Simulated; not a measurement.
# KO2, PBE: a self-consistent calculation at fixed positions

Program: an electronic-structure code (development build), plane waves with its own PAW datasets. The cell is a known structure type with other elements put in, then strained and with its atoms displaced. It was generated, and needn't be a real material.

## Input

Lengths are in Å, energies in eV and positions fractional. Keys for the starting density, mixing and convergence are left out.

```yaml
crystal:
  lattice:
    - [-0.014116, 2.813849, 2.896952]
    - [2.98587, -0.062326, 2.945162]
    - [2.875581, 2.751771, 0.047962]
  atoms:
    - { symbol: K, position: [0.972557, 0.041225, 0.991088] }
    - { symbol: O, position: [0.307843, 0.247336, 0.19512] }
    - { symbol: O, position: [0.750663, 0.697004, 0.774288] }
kpoints:
  mp_grid: { grid: [5, 5, 6], shift: [0.5, 0.0, 0.5] }
magnetization:
  spin_polarized: false
scf:
  occupations: { method: gaussian, width: 0.1353 }
  lower_state_search: "off"
hamiltonian:
  pseudopotentials: { kind: paw }
  xc: pbe
basis:
  ecutwfc: 420
```

## Result

- Free energy: -2664.9640 eV per cell, -888.3213 eV per atom (its zero depends on the PAW datasets)
- Energy extrapolated to zero smearing: -2664.9239 eV per cell
- Valence electrons: 21
- k-points at the start of the run: 75
- Spin: not polarised

Electrons near each atom are the smooth valence density's integral over a sphere (radii in Å: K 1.40, O 0.95). The spheres may overlap, only waves up to 11 Å⁻¹ are summed, and the values aren't ionic charges.

| Atom | Electrons |
|---|---|
| K 1 | 8.11 |
| O 2 | 5.23 |
| O 3 | 5.23 |

Long-wave Fourier components of the smooth valence density, as the integral over the cell of the density times exp(-iG·r), in electrons:

| h k l | d, Å | Re | Im |
|---|---|---|---|
| 0 1 0 | 3.411 | 4.02 | -1.70 |
| 1 0 0 | 3.339 | 3.86 | 1.24 |
| 1 1 1 | 3.313 | 6.36 | -0.10 |
| 0 0 1 | 3.243 | 7.67 | 0.52 |
| 0 1 1 | 2.934 | -3.25 | -3.25 |
| 1 1 0 | 2.896 | -3.08 | -0.35 |
| 1 0 1 | 2.812 | -3.54 | 1.79 |
| 1 2 1 | 2.096 | 8.84 | 0.63 |
| 1 -1 0 | 2.076 | 8.56 | -0.83 |
| 1 0 -1 | 2.028 | 8.12 | -1.12 |
| 2 1 1 | 2.018 | 8.62 | -0.13 |
| 0 1 -1 | 2.016 | 8.20 | -0.50 |
| 1 1 2 | 1.988 | 8.41 | 1.09 |
| 0 2 1 | 1.799 | 2.41 | -0.87 |

This state isn't known to be the ground state.
